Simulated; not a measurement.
# Ge4N4O2, a composed functional: a self-consistent calculation at fixed positions

Program: an electronic-structure code (development build), plane waves with its own PAW datasets. The cell is a slab in vacuum. It was generated, and needn't be a real material.

## Input

Lengths are in Å, energies in eV and positions fractional. Keys for the starting density, mixing and convergence are left out.

```yaml
crystal:
  lattice:
    - [5.442056, 0.0, 0.0]
    - [2.456014, 4.871566, 0.0]
    - [0.0, 0.0, 20.84620566]
  atoms:
    - { symbol: Ge, position: [0.315121, 0.051555, 0.40902638] }
    - { symbol: Ge, position: [0.67159, 0.005395, 0.54125779] }
    - { symbol: Ge, position: [0.985583, 0.706744, 0.40774806] }
    - { symbol: Ge, position: [0.038848, 0.340729, 0.54226497] }
    - { symbol: "N", position: [0.312307, 0.083545, 0.59225194] }
    - { symbol: "N", position: [0.638352, 0.947498, 0.45506116] }
    - { symbol: "N", position: [0.960772, 0.63627, 0.57750003] }
    - { symbol: "N", position: [0.991285, 0.394669, 0.4564388] }
    - { symbol: O, position: [0.256946, 0.72767, 0.45019135] }
    - { symbol: O, position: [0.720817, 0.308843, 0.58046539] }
kpoints:
  mp_grid: { grid: [4, 4, 1], shift: [0.5, 0.0, 0.0] }
magnetization:
  spin_polarized: false
scf:
  occupations: { method: gaussian, width: 0.0159 }
  lower_state_search: "off"
hamiltonian:
  pseudopotentials: { kind: paw }
  xc: { exchange: slater, correlation: vwn5 }
efield:
  axis: 3
  dipole_correction: true
basis:
  ecutwfc: 420
```

## Result

- Free energy: -19458.4859 eV per cell, -1945.8486 eV per atom (its zero depends on the PAW datasets)
- Energy extrapolated to zero smearing: -19458.4842 eV per cell
- Valence electrons: 88
- k-points at the start of the run: 8
- Spin: not polarised

Electrons near each atom are the smooth valence density's integral over a sphere (radii in Å: Ge 1.40, N 1.02, O 0.95). The spheres may overlap, only waves up to 11 Å⁻¹ are summed, and the values aren't ionic charges.

| Atom | Electrons |
|---|---|
| Ge 1 | 13.10 |
| Ge 2 | 13.36 |
| Ge 3 | 13.57 |
| Ge 4 | 14.63 |
| N 5 | 4.51 |
| N 6 | 4.91 |
| N 7 | 4.77 |
| N 8 | 4.81 |
| O 9 | 5.56 |
| O 10 | 5.48 |

Long-wave Fourier components of the smooth valence density, as the integral over the cell of the density times exp(-iG·r), in electrons:

| h k l | d, Å | Re | Im |
|---|---|---|---|
| 0 0 1 | 20.846 | -78.9 | -4.42 |
| 0 0 2 | 10.423 | 54.8 | 6.15 |
| 0 0 3 | 6.949 | -23.6 | -3.90 |
| 0 0 4 | 5.212 | -5.51 | -1.73 |
| 0 1 0 | 4.872 | 12.0 | -2.46 |
| 1 0 0 | 4.859 | 15.6 | -1.67 |
| 0 1 1 | 4.744 | -0.34 | -0.20 |
| 0 1 -1 | 4.744 | -20.6 | 6.09 |
| 1 0 1 | 4.732 | -22.5 | -1.67 |
| 1 0 -1 | 4.732 | -5.39 | 2.44 |
| 1 1 0 | 4.640 | -28.3 | 3.33 |
| 1 1 1 | 4.529 | 26.9 | -0.78 |
| 1 1 -1 | 4.529 | 24.0 | -5.41 |
| 0 1 2 | 4.413 | -11.1 | 0.90 |

This state isn't known to be the ground state.
